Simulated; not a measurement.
# SeAg2Mo3S6, PBE: a self-consistent calculation at fixed positions

Program: an electronic-structure code (development build), plane waves with its own PAW datasets. The cell is a known structure type with other elements put in, then strained and with its atoms displaced. It was generated, and needn't be a real material.

## Input

Lengths are in Å, energies in eV and positions fractional. Keys for the starting density, mixing and convergence are left out.

```yaml
crystal:
  lattice:
    - [2.732029, 4.872914, -0.027437]
    - [-2.790861, 4.90688, -0.026233]
    - [-0.001745, -0.044928, 8.211054]
  atoms:
    - { symbol: Se, position: [0.009114, 0.988188, 0.997143] }
    - { symbol: Ag, position: [0.314188, 0.367522, 0.007996] }
    - { symbol: Ag, position: [0.686203, 0.649789, 0.012786] }
    - { symbol: Mo, position: [0.336467, 0.670778, 0.488682] }
    - { symbol: Mo, position: [0.633931, 0.001839, 0.513646] }
    - { symbol: Mo, position: [0.990553, 0.336986, 0.513985] }
    - { symbol: S, position: [0.653516, 0.68364, 0.316202] }
    - { symbol: S, position: [0.629633, 0.674014, 0.671218] }
    - { symbol: S, position: [0.309508, 0.345656, 0.307919] }
    - { symbol: S, position: [0.362093, 0.32296, 0.682554] }
    - { symbol: S, position: [0.982574, 0.018675, 0.326426] }
    - { symbol: S, position: [0.985029, 0.02841, 0.663443] }
kpoints:
  mp_grid: { grid: [4, 4, 3], shift: [0.5, 0.0, 0.0] }
magnetization:
  spin_polarized: false
scf:
  occupations: { method: fermi_dirac }
  lower_state_search: "off"
hamiltonian:
  pseudopotentials: { kind: paw }
  xc: pbe
basis:
  ecutwfc: 420
```

## Result

- Free energy: -40934.6780 eV per cell, -3411.2232 eV per atom (its zero depends on the PAW datasets)
- Energy extrapolated to zero smearing: -40934.5967 eV per cell
- Valence electrons: 132
- k-points at the start of the run: 24
- Spin: not polarised

Electrons near each atom are the smooth valence density's integral over a sphere (radii in Å: Se 1.40, Ag 1.40, Mo 1.40, S 1.32). The spheres may overlap, only waves up to 11 Å⁻¹ are summed, and the values aren't ionic charges.

| Atom | Electrons |
|---|---|
| Se 1 | 14.75 |
| Ag 2 | 17.91 |
| Ag 3 | 17.89 |
| Mo 4 | 13.14 |
| Mo 5 | 13.19 |
| Mo 6 | 13.14 |
| S 7 | 5.60 |
| S 8 | 5.80 |
| S 9 | 5.48 |
| S 10 | 5.68 |
| S 11 | 5.50 |
| S 12 | 5.74 |

Long-wave Fourier components of the smooth valence density, as its integral over the cell times exp(-iG·r), in electrons:

| h k l | d, Å | Re | Im |
|---|---|---|---|
| 0 0 1 | 8.211 | -1.46 | -1.23 |
| 1 1 0 | 4.889 | -1.90 | -1.50 |
| 0 1 0 | 4.834 | -6.17 | 1.33 |
| 1 0 0 | 4.784 | -2.17 | -1.05 |
| 1 1 -1 | 4.221 | -0.83 | 2.78 |
| 1 1 1 | 4.181 | -0.93 | 4.15 |
| 0 1 -1 | 4.175 | -9.42 | -0.52 |
| 0 1 1 | 4.157 | -4.68 | 4.31 |
| 1 0 -1 | 4.144 | 3.85 | -1.04 |
| 1 0 1 | 4.123 | 1.76 | -0.45 |
| 0 0 2 | 4.105 | 58.1 | -6.46 |
| 1 1 -2 | 3.161 | -0.26 | -4.84 |
| 0 1 -2 | 3.137 | -2.62 | 1.22 |
| 1 1 2 | 3.127 | -2.29 | 3.33 |

This state isn't known to be the ground state.
